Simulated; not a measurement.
# F12Pr4, PBE: a self-consistent calculation at fixed positions

Program: an electronic-structure code (development build), plane waves with its own PAW datasets. The cell is a known structure type with other elements put in, then strained and with its atoms displaced. It was generated, and needn't be a real material.

## Input

Lengths are in Å, energies in eV and positions fractional. Keys for the starting density, mixing and convergence are left out.

```yaml
crystal:
  lattice:
    - [6.653312, 0.019325, 0.04059]
    - [0.020442, 7.077426, -0.085058]
    - [0.026819, -0.053128, 4.456789]
  atoms:
    - { symbol: F, position: [0.037945, 0.242477, 0.933514] }
    - { symbol: F, position: [0.472464, 0.773465, 0.435947] }
    - { symbol: F, position: [0.515605, 0.269204, 0.58047] }
    - { symbol: F, position: [0.991962, 0.745735, 0.087634] }
    - { symbol: Pr, position: [0.346688, 0.24502, 0.054195] }
    - { symbol: Pr, position: [0.137009, 0.749963, 0.567354] }
    - { symbol: Pr, position: [0.871799, 0.264779, 0.455645] }
    - { symbol: Pr, position: [0.639877, 0.753456, 0.952674] }
    - { symbol: F, position: [0.178614, 0.073613, 0.388778] }
    - { symbol: F, position: [0.319493, 0.930881, 0.881694] }
    - { symbol: F, position: [0.665394, 0.43624, 0.118373] }
    - { symbol: F, position: [0.825562, 0.564791, 0.584851] }
    - { symbol: F, position: [0.841957, 0.929295, 0.615188] }
    - { symbol: F, position: [0.677049, 0.072962, 0.091304] }
    - { symbol: F, position: [0.328421, 0.561454, 0.883792] }
    - { symbol: F, position: [0.16573, 0.430092, 0.412321] }
kpoints:
  mp_grid: { grid: [3, 3, 4], shift: [0.5, 0.5, 0.5] }
magnetization:
  spin_polarized: false
scf:
  occupations: { method: fermi_dirac }
  lower_state_search: "off"
hamiltonian:
  pseudopotentials: { kind: paw }
  xc: pbe
basis:
  ecutwfc: 420
```

## Result

- Free energy: -37465.4821 eV per cell, -2341.5926 eV per atom (its zero depends on the PAW datasets)
- Energy extrapolated to zero smearing: -37464.4736 eV per cell
- Valence electrons: 136
- k-points at the start of the run: 18
- Spin: not polarised

Electrons near each atom are the smooth valence density's integral over a sphere (radii in Å: F 0.96, Pr 1.40). The spheres may overlap, only waves up to 11 Å⁻¹ are summed, and the values aren't ionic charges.

| Atom | Electrons |
|---|---|
| F 1 | 6.77 |
| F 2 | 6.73 |
| F 3 | 6.72 |
| F 4 | 6.73 |
| Pr 5 | 10.47 |
| Pr 6 | 10.44 |
| Pr 7 | 10.40 |
| Pr 8 | 10.34 |
| F 9 | 6.76 |
| F 10 | 6.76 |
| F 11 | 6.73 |
| F 12 | 6.77 |
| F 13 | 6.74 |
| F 14 | 6.73 |
| F 15 | 6.74 |
| F 16 | 6.77 |

Long-wave Fourier components of the smooth valence density, as its integral over the cell times exp(-iG·r), in electrons:

| h k l | d, Å | Re | Im |
|---|---|---|---|
| 0 1 0 | 7.076 | -0.56 | -0.53 |
| 1 0 0 | 6.653 | 1.94 | -3.11 |
| 1 1 0 | 4.862 | -1.37 | -1.82 |
| 1 -1 0 | 4.832 | 1.31 | -1.20 |
| 0 0 1 | 4.456 | -1.08 | 1.43 |
| 0 1 -1 | 3.812 | 13.7 | -0.95 |
| 0 1 1 | 3.730 | -8.51 | 0.30 |
| 1 0 1 | 3.723 | -12.5 | -0.91 |
| 1 0 -1 | 3.681 | -15.4 | 0.31 |
| 0 2 0 | 3.538 | -19.5 | 3.46 |
| 2 0 0 | 3.326 | -7.94 | -1.45 |
| 1 -1 1 | 3.318 | 7.73 | 1.57 |
| 1 1 -1 | 3.297 | -4.57 | -0.34 |
| 1 1 1 | 3.272 | -8.66 | 3.86 |

This state isn't known to be the ground state.
